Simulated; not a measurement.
# W4Hf2Si4N4O2, r2SCAN: a self-consistent calculation at fixed positions

Program: an electronic-structure code (development build), plane waves with its own PAW datasets. The cell is a stack of two films. It was generated, and needn't be a real material.

## Input

Lengths are in Å, energies in eV and positions fractional. Keys for the starting density, mixing and convergence are left out.

```yaml
crystal:
  lattice:
    - [5.324539, 0.003487, 0.001802]
    - [2.517937, -4.703314, -0.000603]
    - [0.003456, 0.003174, 10.207077]
  atoms:
    - { symbol: W, position: [0.778929, 0.609107, 0.3651] }
    - { symbol: W, position: [0.762657, 0.10418, 0.347306] }
    - { symbol: W, position: [0.573305, 0.460117, 0.15568] }
    - { symbol: W, position: [0.252751, 0.592534, 0.349221] }
    - { symbol: Hf, position: [0.963998, 0.78158, 0.088247] }
    - { symbol: Hf, position: [0.29209, 0.088377, 0.195503] }
    - { symbol: Si, position: [0.871742, 0.208183, 0.562371] }
    - { symbol: Si, position: [0.800718, 0.558235, 0.801492] }
    - { symbol: Si, position: [0.4797, 0.87637, 0.577073] }
    - { symbol: Si, position: [0.136799, 0.908299, 0.79855] }
    - { symbol: "N", position: [0.919402, 0.206909, 0.872754] }
    - { symbol: "N", position: [0.72257, 0.561498, 0.632326] }
    - { symbol: "N", position: [0.492403, 0.778089, 0.870467] }
    - { symbol: "N", position: [0.177167, 0.988559, 0.624176] }
    - { symbol: O, position: [0.634701, 0.094866, 0.591215] }
    - { symbol: O, position: [0.011319, 0.70294, 0.828444] }
kpoints:
  mp_grid: { grid: [4, 4, 2], shift: [0.0, 0.5, 0.0] }
magnetization:
  spin_polarized: false
scf:
  occupations: { method: fermi_dirac, width: 0.0438 }
  lower_state_search: "off"
hamiltonian:
  pseudopotentials: { kind: paw }
  xc: r2scan
basis:
  ecutwfc: 500
```

## Result

- Free energy: -78286.5271 eV per cell, -4892.9079 eV per atom (its zero depends on the PAW datasets)
- Energy extrapolated to zero smearing: -78286.5040 eV per cell
- Valence electrons: 156
- k-points at the start of the run: 16
- Spin: not polarised

Electrons near each atom are the smooth valence density's integral over a sphere (radii in Å: W 1.40, Hf 1.40, Si 1.40, N 1.02, O 0.95). The spheres may overlap, only waves up to 11 Å⁻¹ are summed, and the values aren't ionic charges.

| Atom | Electrons |
|---|---|
| W 1 | 12.68 |
| W 2 | 12.75 |
| W 3 | 12.52 |
| W 4 | 12.67 |
| Hf 5 | 23.75 |
| Hf 6 | 23.81 |
| Si 7 | 5.69 |
| Si 8 | 5.82 |
| Si 9 | 6.06 |
| Si 10 | 6.10 |
| N 11 | 5.06 |
| N 12 | 5.32 |
| N 13 | 5.04 |
| N 14 | 5.56 |
| O 15 | 5.90 |
| O 16 | 6.03 |

Long-wave Fourier components of the smooth valence density, as its integral over the cell times exp(-iG·r), in electrons:

| h k l | d, Å | Re | Im |
|---|---|---|---|
| 0 0 1 | 10.207 | 6.62 | -46.7 |
| 0 0 2 | 5.104 | -22.8 | -13.1 |
| 0 1 0 | 4.705 | 10.9 | 18.6 |
| 1 0 0 | 4.696 | 12.1 | 6.78 |
| 1 1 0 | 4.571 | 2.11 | 4.16 |
| 0 1 -1 | 4.274 | 7.36 | 14.5 |
| 0 1 1 | 4.272 | 1.06 | 11.4 |
| 1 0 1 | 4.268 | 4.28 | -5.77 |
| 1 0 -1 | 4.265 | 23.6 | -14.3 |
| 1 1 1 | 4.173 | 8.49 | 11.1 |
| 1 1 -1 | 4.172 | -12.0 | 2.89 |
| 0 1 -2 | 3.460 | -1.21 | 28.1 |
| 0 1 2 | 3.458 | -4.86 | -6.24 |
| 1 0 2 | 3.457 | -0.45 | 17.2 |

This state isn't known to be the ground state.
